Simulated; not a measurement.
# Cu2Sc2O4, r2SCAN +U: a self-consistent calculation at fixed positions

Program: an electronic-structure code (development build), plane waves with its own PAW datasets. The cell matches entry 4000168 of the Crystallography Open Database, at 1.002 times its volume per atom.

## Input

Lengths are in Å, energies in eV and positions fractional. Keys for the starting density, mixing and convergence are left out.

```yaml
crystal:
  lattice:
    - [3.24965175, 0.0, 0.0]
    - [-1.62482587, 2.81428328, 0.0]
    - [0.0, 0.0, 11.44463457]
  atoms:
    - { symbol: Cu, position: [0.3333, 0.6667, 0.25], spin: 1.0 }
    - { symbol: Cu, position: [0.6666, 0.3333, 0.75], spin: 1.0 }
    - { symbol: Sc, position: [0.0, 0.0, 0.0] }
    - { symbol: Sc, position: [0.0, 0.0, 0.5] }
    - { symbol: O, position: [0.3333, 0.6667, 0.09] }
    - { symbol: O, position: [0.6666, 0.3333, 0.59] }
    - { symbol: O, position: [0.3333, 0.6667, 0.41] }
    - { symbol: O, position: [0.6667, 0.3334, 0.91] }
kpoints:
  mp_grid: { grid: [6, 6, 2], shift: [0.0, 0.0, 0.5] }
magnetization:
  spin_polarized: true
scf:
  occupations: { method: fermi_dirac, width: 0.0411 }
hamiltonian:
  pseudopotentials: { kind: paw }
  xc: r2scan
  hubbard:
    projectors: all-electron-ortho-atomic
    sites: [{ species: Cu, l: d, u_eff: 4.27 }]
total_charge: -1
basis:
  ecutwfc: 500
```

## Result

- Free energy: -19815.3962 eV per cell, -2476.9245 eV per atom (its zero depends on the PAW datasets)
- Energy extrapolated to zero smearing: -19815.3827 eV per cell
- Valence electrons: 85
- k-points at the start of the run: 36
- Spin: collinear
- Total spin moment of the cell: about 0.4 μB

Electrons near each atom are the smooth valence density's integral over a sphere (radii in Å: Cu 1.40, Sc 1.40, O 0.95). The spheres may overlap, only waves up to 11 Å⁻¹ are summed, and the values aren't ionic charges. The spin moments are the program's own, from other spheres that don't overlap.

| Atom | Electrons | Spin moment, μB |
|---|---|---|
| Cu 1 | 19.13 | 0.03 |
| Cu 2 | 19.13 | 0.03 |
| Sc 3 | 9.97 | 0.05 |
| Sc 4 | 9.97 | 0.05 |
| O 5 | 5.82 | 0.01 |
| O 6 | 5.82 | 0.01 |
| O 7 | 5.82 | 0.01 |
| O 8 | 5.82 | 0.01 |

Long-wave Fourier components of the smooth valence density, as its integral over the cell times exp(-iG·r), in electrons:

| h k l | d, Å | Re | Im |
|---|---|---|---|
| 0 0 2 | 5.722 | -7.33 | 0.00 |
| 0 0 4 | 2.861 | 29.8 | 0.00 |
| 0 1 0 | 2.814 | -10.9 | 0.00 |
| 1 0 0 | 2.814 | -10.9 | -0.01 |
| 1 -1 0 | 2.814 | -10.9 | -0.01 |
| 0 1 1 | 2.733 | 32.0 | 0.00 |
| 0 1 -1 | 2.733 | -32.0 | 0.00 |
| 1 0 1 | 2.733 | -32.0 | -0.01 |
| 1 0 -1 | 2.733 | 32.0 | 0.01 |
| 1 -1 1 | 2.733 | 32.0 | 0.01 |
| 1 -1 -1 | 2.733 | -32.0 | -0.01 |
| 0 1 2 | 2.525 | 20.7 | 0.00 |
| 0 1 -2 | 2.525 | 20.7 | 0.00 |
| 1 0 2 | 2.525 | 20.7 | 0.01 |

This state isn't known to be the ground state.
